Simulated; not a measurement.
# InGe2Rh2, PBE: a self-consistent calculation at fixed positions

Program: an electronic-structure code (development build), plane waves with its own PAW datasets. The cell is a known structure type with other elements put in, then strained and with its atoms displaced. It was generated, and needn't be a real material.

## Input

Lengths are in Å, energies in eV and positions fractional. Keys for the starting density, mixing and convergence are left out.

```yaml
crystal:
  lattice:
    - [-0.142168, 4.103887, 0.059436]
    - [3.992291, -0.142168, 0.085048]
    - [1.825141, 1.91103, -4.756969]
  atoms:
    - { symbol: In, position: [0.038255, 0.0162, 0.980754] }
    - { symbol: Ge, position: [0.383448, 0.398848, 0.241818] }
    - { symbol: Ge, position: [0.611939, 0.631576, 0.754611] }
    - { symbol: Rh, position: [0.741788, 0.235535, 0.524843] }
    - { symbol: Rh, position: [0.252635, 0.754707, 0.499426] }
kpoints:
  mp_grid: { grid: [5, 5, 4], shift: [0.0, 0.0, 0.5] }
magnetization:
  spin_polarized: false
scf:
  occupations: { method: fermi_dirac }
  lower_state_search: "off"
hamiltonian:
  pseudopotentials: { kind: paw }
  xc: pbe
basis:
  ecutwfc: 420
```

## Result

- Free energy: -26993.9188 eV per cell, -5398.7838 eV per atom (its zero depends on the PAW datasets)
- Energy extrapolated to zero smearing: -26993.8772 eV per cell
- Valence electrons: 75
- k-points at the start of the run: 50
- Spin: not polarised

Electrons near each atom are the smooth valence density's integral over a sphere (radii in Å: In 1.40, Ge 1.40, Rh 1.40). The spheres may overlap, only waves up to 11 Å⁻¹ are summed, and the values aren't ionic charges.

| Atom | Electrons |
|---|---|
| In 1 | 11.44 |
| Ge 2 | 13.58 |
| Ge 3 | 13.81 |
| Rh 4 | 16.69 |
| Rh 5 | 16.69 |

Long-wave Fourier components of the smooth valence density, as its integral over the cell times exp(-iG·r), in electrons:

| h k l | d, Å | Re | Im |
|---|---|---|---|
| 0 0 1 | 4.824 | -16.9 | 3.39 |
| 1 0 0 | 3.812 | -8.56 | -2.40 |
| 0 1 0 | 3.739 | -5.65 | 0.68 |
| 1 0 1 | 3.728 | -7.17 | -1.38 |
| 0 1 1 | 3.626 | -5.59 | 1.39 |
| 1 -1 0 | 2.962 | 5.18 | 1.38 |
| 1 1 1 | 2.759 | 5.17 | -2.26 |
| 1 0 -1 | 2.568 | 19.2 | -2.05 |
| 0 1 -1 | 2.557 | 14.8 | -2.89 |
| 1 -1 1 | 2.535 | 24.9 | -1.71 |
| 1 -1 -1 | 2.513 | 25.0 | -0.41 |
| 1 0 2 | 2.492 | 20.5 | 0.14 |
| 0 1 2 | 2.450 | 16.0 | 0.21 |
| 1 1 0 | 2.449 | 25.3 | -1.38 |

This state isn't known to be the ground state.
